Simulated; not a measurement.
# PdCoO2, HSE06: a self-consistent calculation at fixed positions

Program: an electronic-structure code (development build), plane waves with its own PAW datasets. The cell is strained, with displaced atoms. It was generated, and needn't be a real material.

## Input

Lengths are in Å, energies in eV and positions fractional. Keys for the starting density, mixing and convergence are left out.

```yaml
crystal:
  lattice:
    - [1.41526, 2.455155, 0.002721]
    - [-1.418207, 2.456856, 0.006527]
    - [-0.006992, -1.626152, 5.939738]
  atoms:
    - { symbol: Pd, position: [0.979447, 0.008354, 0.997065], spin: 1.0 }
    - { symbol: Co, position: [0.499035, 0.501478, 0.505817], spin: -3.0 }
    - { symbol: O, position: [0.125221, 0.117665, 0.335179] }
    - { symbol: O, position: [0.891782, 0.882748, 0.653156] }
kpoints:
  mp_grid: { grid: [5, 5, 2], shift: [0, 0, 0] }
magnetization:
  spin_polarized: true
scf:
  occupations: { method: fermi_dirac }
hamiltonian:
  pseudopotentials: { kind: paw }
  xc: hse06
basis:
  ecutwfc: 420
```

## Result

The hybrid ran on the mesh above. Its free energy and density were then corrected to a 7×7×3 mesh, by adding the change that a PBE run showed between the two meshes.

- Free energy: -13232.8254 eV per cell, -3308.2063 eV per atom (its zero depends on the PAW datasets)
- Valence electrons: 47
- k-points at the start of the run: 26
- Spin: collinear
- Total spin moment of the cell: about -0.4 μB

Electrons near each atom are the smooth valence density's integral over a sphere (radii in Å: Pd 1.40, Co 1.39, O 0.95). The spheres may overlap, only waves up to 11 Å⁻¹ are summed, and the values aren't ionic charges. The spin moments are the program's own, from other spheres that don't overlap.

| Atom | Electrons | Spin moment, μB |
|---|---|---|
| Pd 1 | 17.38 | -0.30 |
| Co 2 | 18.11 | 0.00 |
| O 3 | 5.77 | -0.01 |
| O 4 | 5.84 | -0.01 |

Long-wave Fourier components of the smooth valence density, as its integral over the cell times exp(-iG·r), in electrons:

| h k l | d, Å | Re | Im |
|---|---|---|---|
| 0 0 1 | 5.943 | -5.56 | 0.62 |
| 0 0 2 | 2.971 | 20.3 | -0.72 |
| 0 1 0 | 2.434 | 3.98 | -0.39 |
| 1 1 -1 | 2.432 | 4.28 | -0.37 |
| 1 0 0 | 2.430 | 3.92 | 0.86 |
| 1 1 0 | 2.370 | 20.8 | 0.63 |
| 1 0 -1 | 2.365 | 21.1 | 1.36 |
| 0 1 -1 | 2.365 | 21.2 | -0.41 |
| 0 1 1 | 2.155 | 12.0 | -0.97 |
| 1 0 1 | 2.149 | 11.9 | 1.01 |
| 1 1 -2 | 2.148 | 12.1 | 1.84 |
| 1 1 1 | 2.026 | -7.54 | 1.21 |
| 1 0 -2 | 2.021 | -7.63 | 0.64 |
| 0 1 -2 | 2.018 | -7.67 | -0.88 |

This state isn't known to be the ground state. A hybrid can settle in a wrong state on a partly filled d or f shell, so these values are doubtful.
